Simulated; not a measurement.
# Cu2F8Na4, PBE: a self-consistent calculation at fixed positions

Program: an electronic-structure code (development build), plane waves with its own PAW datasets. The cell is a slab in vacuum. It was generated, and needn't be a real material.

## Input

Lengths are in Å, energies in eV and positions fractional. Keys for the starting density, mixing and convergence are left out.

```yaml
crystal:
  lattice:
    - [10.401576, 0.0, 0.0]
    - [1.382191, 6.838573, 0.0]
    - [0.0, 0.0, 17.26478147]
  atoms:
    - { symbol: Cu, position: [0.023555, 0.062088, 0.4685663] }
    - { symbol: Cu, position: [0.523976, 0.561055, 0.46597301] }
    - { symbol: F, position: [0.596035, 0.859046, 0.50518153] }
    - { symbol: F, position: [0.114269, 0.996649, 0.55905692] }
    - { symbol: F, position: [0.529696, 0.51611, 0.57562186] }
    - { symbol: F, position: [0.00396, 0.39006, 0.52636494] }
    - { symbol: Na, position: [0.840025, 0.678133, 0.48382684] }
    - { symbol: Na, position: [0.357378, 0.051607, 0.5040864] }
    - { symbol: Na, position: [0.186034, 0.469222, 0.44498957] }
    - { symbol: Na, position: [0.686039, 0.083658, 0.42437814] }
    - { symbol: F, position: [0.855771, 0.027261, 0.51761861] }
    - { symbol: F, position: [0.338541, 0.69816, 0.47664919] }
    - { symbol: F, position: [0.262115, 0.362058, 0.57035003] }
    - { symbol: F, position: [0.707639, 0.423286, 0.46049038] }
kpoints:
  mp_grid: { grid: [2, 3, 1], shift: [0.0, 0.0, 0.0] }
magnetization:
  spin_polarized: false
scf:
  occupations: { method: fermi_dirac }
hamiltonian:
  pseudopotentials: { kind: paw }
  xc: pbe
basis:
  ecutwfc: 420
efield:
  axis: 3
  dipole_correction: true
```

## Result

- Free energy: -25659.6134 eV per cell, -1832.8295 eV per atom (its zero depends on the PAW datasets)
- Energy extrapolated to zero smearing: -25659.3958 eV per cell
- Valence electrons: 130
- k-points at the start of the run: 4
- Spin: not polarised

Electrons near each atom are the smooth valence density's integral over a sphere (radii in Å: Cu 1.40, F 0.96, Na 1.40). The spheres may overlap, only waves up to 11 Å⁻¹ are summed, and the values aren't ionic charges.

| Atom | Electrons |
|---|---|
| Cu 1 | 18.42 |
| Cu 2 | 18.46 |
| F 3 | 6.61 |
| F 4 | 6.58 |
| F 5 | 6.53 |
| F 6 | 6.55 |
| Na 7 | 8.15 |
| Na 8 | 8.12 |
| Na 9 | 8.17 |
| Na 10 | 8.18 |
| F 11 | 6.61 |
| F 12 | 6.62 |
| F 13 | 6.50 |
| F 14 | 6.63 |

Long-wave Fourier components of the smooth valence density, as the integral over the cell of the density times exp(-iG·r), in electrons:

| h k l | d, Å | Re | Im |
|---|---|---|---|
| 0 0 1 | 17.265 | -124 | -6.51 |
| 1 0 0 | 10.195 | -2.86 | 0.43 |
| 1 0 1 | 8.779 | 8.20 | 0.41 |
| 1 0 -1 | 8.779 | -3.81 | -1.77 |
| 0 0 2 | 8.632 | 108 | 12.8 |
| 0 1 0 | 6.839 | -3.79 | -2.28 |
| 1 0 2 | 6.588 | -11.0 | -0.92 |
| 1 0 -2 | 6.588 | 10.1 | 3.65 |
| 0 1 1 | 6.358 | 4.32 | 0.91 |
| 0 1 -1 | 6.358 | 1.70 | 1.67 |
| 1 1 0 | 6.284 | 23.3 | -16.5 |
| 1 1 1 | 5.905 | -20.4 | 12.5 |
| 1 1 -1 | 5.905 | -23.2 | 21.3 |
| 0 0 3 | 5.755 | -84.5 | -18.6 |

This state isn't known to be the ground state.
